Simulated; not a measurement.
# Ag2Tl2Ca, a composed functional: a self-consistent calculation at fixed positions

Program: an electronic-structure code (development build), plane waves with its own PAW datasets. The cell is a known structure type with other elements put in, then strained and with its atoms displaced. It was generated, and needn't be a real material.

## Input

Lengths are in Å, energies in eV and positions fractional. Keys for the starting density, mixing and convergence are left out.

```yaml
crystal:
  lattice:
    - [-0.004168, 4.677135, -0.005038]
    - [4.696498, -0.004168, 0.00319]
    - [2.342139, 2.342841, -5.916461]
  atoms:
    - { symbol: Ag, position: [0.732084, 0.184104, 0.524702] }
    - { symbol: Ag, position: [0.208156, 0.695038, 0.543558] }
    - { symbol: Tl, position: [0.400854, 0.425012, 0.252098] }
    - { symbol: Tl, position: [0.62321, 0.652935, 0.779862] }
    - { symbol: Ca, position: [0.985819, 0.044156, 0.002568] }
kpoints:
  mp_grid: { grid: [4, 4, 3], shift: [0.0, 0.0, 0.0] }
magnetization:
  spin_polarized: false
scf:
  occupations: { method: fermi_dirac }
  lower_state_search: "off"
hamiltonian:
  pseudopotentials: { kind: paw }
  xc:
    exchange: { pbe: { weight: 1.0, kappa: 0.841, mu: 0.2007 } }
    correlation: lda
basis:
  ecutwfc: 420
```

## Result

- Free energy: -40111.3307 eV per cell, -8022.2661 eV per atom (its zero depends on the PAW datasets)
- Energy extrapolated to zero smearing: -40111.2770 eV per cell
- Valence electrons: 74
- k-points at the start of the run: 26
- Spin: not polarised

Electrons near each atom are the smooth valence density's integral over a sphere (radii in Å: Ag 1.40, Tl 1.40, Ca 1.40). The spheres may overlap, only waves up to 11 Å⁻¹ are summed, and the values aren't ionic charges.

| Atom | Electrons |
|---|---|
| Ag 1 | 18.19 |
| Ag 2 | 18.15 |
| Tl 3 | 11.45 |
| Tl 4 | 11.57 |
| Ca 5 | 8.31 |

Long-wave Fourier components of the smooth valence density, as its integral over the cell times exp(-iG·r), in electrons:

| h k l | d, Å | Re | Im |
|---|---|---|---|
| 0 0 1 | 5.915 | -23.0 | 6.90 |
| 0 1 0 | 4.367 | -5.98 | 1.85 |
| 0 1 1 | 4.363 | -8.84 | 2.03 |
| 1 0 1 | 4.353 | -6.53 | 2.88 |
| 1 0 0 | 4.346 | -5.00 | 2.15 |
| 1 -1 0 | 3.317 | -5.80 | 9.89 |
| 1 1 1 | 3.311 | -5.60 | -16.8 |
| 0 1 -1 | 3.022 | 14.0 | -2.30 |
| 1 0 2 | 3.018 | 13.1 | -1.84 |
| 0 1 2 | 3.018 | 17.0 | -5.66 |
| 1 0 -1 | 3.012 | 10.3 | -0.57 |
| 0 0 2 | 2.958 | 14.9 | -7.82 |
| 1 -1 1 | 2.896 | 28.6 | -7.84 |
| 1 -1 -1 | 2.890 | 30.6 | 2.92 |

This state isn't known to be the ground state.
